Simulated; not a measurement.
# H4Y2Ag3Ho3, r2SCAN: a self-consistent calculation at fixed positions

Program: an electronic-structure code (development build), plane waves with its own PAW datasets. The cell is a stack of two films. It was generated, and needn't be a real material.

## Input

Lengths are in Å, energies in eV and positions fractional. Keys for the starting density, mixing and convergence are left out.

```yaml
crystal:
  lattice:
    - [3.724801, 0.004068, 0.003569]
    - [-0.941268, 3.467959, 0.001955]
    - [0.017053, 0.014664, 17.679896]
  atoms:
    - { symbol: H, position: [0.572915, 0.641206, 0.12755] }
    - { symbol: H, position: [0.192199, 0.892795, 0.288572] }
    - { symbol: H, position: [0.192463, 0.917657, 0.048607] }
    - { symbol: H, position: [0.916981, 0.255821, 0.212573] }
    - { symbol: "Y", position: [0.872585, 0.25917, 0.071209] }
    - { symbol: "Y", position: [0.550177, 0.581603, 0.240859] }
    - { symbol: Ag, position: [0.862846, 0.72304, 0.395058] }
    - { symbol: Ag, position: [0.870012, 0.841689, 0.621468] }
    - { symbol: Ag, position: [0.821786, 0.76461, 0.826518] }
    - { symbol: Ho, position: [0.396235, 0.236483, 0.503162] }
    - { symbol: Ho, position: [0.38367, 0.276465, 0.720076] }
    - { symbol: Ho, position: [0.361262, 0.263915, 0.935262] }
kpoints:
  mp_grid: { grid: [5, 5, 1], shift: [0.5, 0.0, 0.0] }
magnetization:
  spin_polarized: false
scf:
  occupations: { method: fermi_dirac, width: 0.0299 }
  lower_state_search: standard
hamiltonian:
  pseudopotentials: { kind: paw }
  xc: r2scan
basis:
  ecutwfc: 500
```

## Result

- Free energy: -64580.4577 eV per cell, -5381.7048 eV per atom (its zero depends on the PAW datasets)
- Energy extrapolated to zero smearing: -64580.3399 eV per cell
- Valence electrons: 146
- k-points at the start of the run: 13
- Spin: not polarised

Electrons near each atom are the smooth valence density's integral over a sphere (radii in Å: H 0.66, Y 1.40, Ag 1.40, Ho 1.40). The spheres may overlap, only waves up to 11 Å⁻¹ are summed, and the values aren't ionic charges.

| Atom | Electrons |
|---|---|
| H 1 | 0.70 |
| H 2 | 0.65 |
| H 3 | 0.69 |
| H 4 | 0.68 |
| Y 5 | 8.95 |
| Y 6 | 8.86 |
| Ag 7 | 18.06 |
| Ag 8 | 18.16 |
| Ag 9 | 18.16 |
| Ho 10 | 18.87 |
| Ho 11 | 18.94 |
| Ho 12 | 18.98 |

Long-wave Fourier components of the smooth valence density, as its integral over the cell times exp(-iG·r), in electrons:

| h k l | d, Å | Re | Im |
|---|---|---|---|
| 0 0 1 | 17.680 | -13.3 | 28.7 |
| 0 0 2 | 8.840 | 5.28 | 10.2 |
| 0 0 3 | 5.893 | -0.74 | -2.06 |
| 0 0 4 | 4.420 | -0.74 | 11.9 |
| 1 0 0 | 3.596 | -8.76 | 8.98 |
| 0 0 5 | 3.536 | -1.76 | -4.89 |
| 1 0 1 | 3.525 | 3.41 | -10.6 |
| 1 0 -1 | 3.522 | -9.02 | -0.62 |
| 0 1 0 | 3.469 | -0.78 | -7.17 |
| 0 1 1 | 3.405 | 3.65 | -3.80 |
| 0 1 -1 | 3.403 | -14.4 | -23.3 |
| 1 0 2 | 3.333 | -3.26 | -11.2 |
| 1 0 -2 | 3.328 | 0.91 | -10.4 |
| 0 1 2 | 3.231 | -5.35 | -27.7 |

This state isn't known to be the ground state.
